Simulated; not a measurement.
# Cu2Pt4Ag2, PBE: a self-consistent calculation at fixed positions

Program: an electronic-structure code (development build), plane waves with its own PAW datasets. The cell is a known structure type with other elements put in, then strained and with its atoms displaced. It was generated, and needn't be a real material.

## Input

Lengths are in Å, energies in eV and positions fractional. Keys for the starting density, mixing and convergence are left out.

```yaml
crystal:
  lattice:
    - [1.634922, 2.883787, 0.013616]
    - [-1.672699, 2.905598, 0.07279]
    - [-0.241348, 0.203468, 13.678161]
  atoms:
    - { symbol: Cu, position: [0.906374, 0.067741, 0.990458] }
    - { symbol: Cu, position: [0.944264, 0.989374, 0.495552] }
    - { symbol: Pt, position: [0.39049, 0.222281, 0.093298] }
    - { symbol: Pt, position: [0.624073, 0.706139, 0.583392] }
    - { symbol: Pt, position: [0.337359, 0.360335, 0.419901] }
    - { symbol: Pt, position: [0.728722, 0.66399, 0.907542] }
    - { symbol: Ag, position: [0.392846, 0.373739, 0.248178] }
    - { symbol: Ag, position: [0.678229, 0.691207, 0.744568] }
kpoints:
  mp_grid: { grid: [6, 6, 2], shift: [0.5, 0.0, 0.5] }
magnetization:
  spin_polarized: false
scf:
  occupations: { method: fermi_dirac }
  lower_state_search: "off"
hamiltonian:
  pseudopotentials: { kind: paw }
  xc: pbe
basis:
  ecutwfc: 420
```

## Result

- Free energy: -78508.0266 eV per cell, -9813.5033 eV per atom (its zero depends on the PAW datasets)
- Energy extrapolated to zero smearing: -78507.8997 eV per cell
- Valence electrons: 148
- k-points at the start of the run: 36
- Spin: not polarised

Electrons near each atom are the smooth valence density's integral over a sphere (radii in Å: Cu 1.40, Pt 1.40, Ag 1.40). The spheres may overlap, only waves up to 11 Å⁻¹ are summed, and the values aren't ionic charges.

| Atom | Electrons |
|---|---|
| Cu 1 | 20.53 |
| Cu 2 | 20.94 |
| Pt 3 | 17.40 |
| Pt 4 | 17.53 |
| Pt 5 | 17.65 |
| Pt 6 | 17.65 |
| Ag 7 | 18.49 |
| Ag 8 | 18.62 |

Long-wave Fourier components of the smooth valence density, as its integral over the cell times exp(-iG·r), in electrons:

| h k l | d, Å | Re | Im |
|---|---|---|---|
| 0 0 1 | 13.667 | -1.72 | 0.83 |
| 0 0 2 | 6.834 | 30.3 | 1.14 |
| 0 0 3 | 4.556 | -5.12 | 1.72 |
| 0 0 4 | 3.417 | 29.5 | 8.46 |
| 1 1 0 | 2.894 | -4.54 | 12.4 |
| 0 1 0 | 2.886 | 1.14 | -1.55 |
| 1 0 0 | 2.855 | -11.8 | 18.2 |
| 0 1 1 | 2.850 | -34.8 | -7.57 |
| 1 1 1 | 2.848 | 32.7 | -13.5 |
| 1 1 -1 | 2.814 | -41.7 | 6.44 |
| 1 0 -1 | 2.804 | 37.1 | -0.09 |
| 0 1 -1 | 2.798 | 42.1 | -12.2 |
| 1 0 1 | 2.786 | -33.4 | 13.9 |
| 0 0 5 | 2.733 | -4.56 | 1.43 |

This state isn't known to be the ground state.
